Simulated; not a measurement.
# TeCu2Na2O6, PBE: a self-consistent calculation at fixed positions

Program: an electronic-structure code (development build), plane waves with its own PAW datasets. The cell is strained, with displaced atoms. It was generated, and needn't be a real material.

## Input

Lengths are in Å, energies in eV and positions fractional. Keys for the starting density, mixing and convergence are left out.

```yaml
crystal:
  lattice:
    - [2.78191, 4.273937, -0.001642]
    - [2.83724, -4.31033, -0.004266]
    - [2.359843, -0.016891, -5.367208]
  atoms:
    - { symbol: Te, position: [0.000178, 0.013621, 0.976999] }
    - { symbol: Cu, position: [0.605803, 0.324277, 0.000408] }
    - { symbol: Cu, position: [0.334577, 0.64762, 0.00376] }
    - { symbol: Na, position: [0.170065, 0.804652, 0.51731] }
    - { symbol: Na, position: [0.812523, 0.169062, 0.50154] }
    - { symbol: O, position: [0.348596, 0.023482, 0.797703] }
    - { symbol: O, position: [0.965251, 0.63338, 0.229101] }
    - { symbol: O, position: [0.640416, 0.965634, 0.219518] }
    - { symbol: O, position: [0.042605, 0.385669, 0.7649] }
    - { symbol: O, position: [0.771352, 0.784348, 0.817691] }
    - { symbol: O, position: [0.225639, 0.237278, 0.159114] }
kpoints:
  mp_grid: { grid: [4, 4, 4], shift: [0.5, 0.0, 0.0] }
magnetization:
  spin_polarized: false
scf:
  occupations: { method: fermi_dirac }
  lower_state_search: "off"
hamiltonian:
  pseudopotentials: { kind: paw }
  xc: pbe
basis:
  ecutwfc: 420
```

## Result

- Free energy: -26603.1734 eV per cell, -2418.4703 eV per atom (its zero depends on the PAW datasets)
- Energy extrapolated to zero smearing: -26603.0880 eV per cell
- Valence electrons: 108
- k-points at the start of the run: 32
- Spin: not polarised

Electrons near each atom are the smooth valence density's integral over a sphere (radii in Å: Te 1.40, Cu 1.40, Na 1.40, O 0.95). The spheres may overlap, only waves up to 11 Å⁻¹ are summed, and the values aren't ionic charges.

| Atom | Electrons |
|---|---|
| Te 1 | 15.43 |
| Cu 2 | 19.04 |
| Cu 3 | 19.03 |
| Na 4 | 8.65 |
| Na 5 | 8.58 |
| O 6 | 5.80 |
| O 7 | 5.62 |
| O 8 | 5.69 |
| O 9 | 5.70 |
| O 10 | 5.80 |
| O 11 | 5.82 |

Long-wave Fourier components of the smooth valence density, as its integral over the cell times exp(-iG·r), in electrons:

| h k l | d, Å | Re | Im |
|---|---|---|---|
| 0 0 1 | 5.365 | 40.4 | 2.55 |
| 0 1 0 | 4.433 | 5.09 | -1.29 |
| 1 0 0 | 4.388 | 2.39 | -4.08 |
| 1 -1 0 | 4.292 | -7.53 | 0.93 |
| 0 1 1 | 4.213 | -9.63 | -1.17 |
| 1 0 1 | 4.172 | -13.9 | -2.89 |
| 1 -1 -1 | 3.352 | 12.0 | -1.77 |
| 1 -1 1 | 3.350 | 13.6 | 0.51 |
| 0 1 -1 | 2.950 | -9.44 | -4.91 |
| 1 0 -1 | 2.937 | -16.7 | -6.97 |
| 1 1 1 | 2.800 | 23.7 | 6.33 |
| 0 1 2 | 2.760 | -6.50 | 0.33 |
| 1 0 2 | 2.748 | -13.4 | -2.69 |
| 0 0 2 | 2.682 | 28.1 | -0.01 |

This state isn't known to be the ground state.
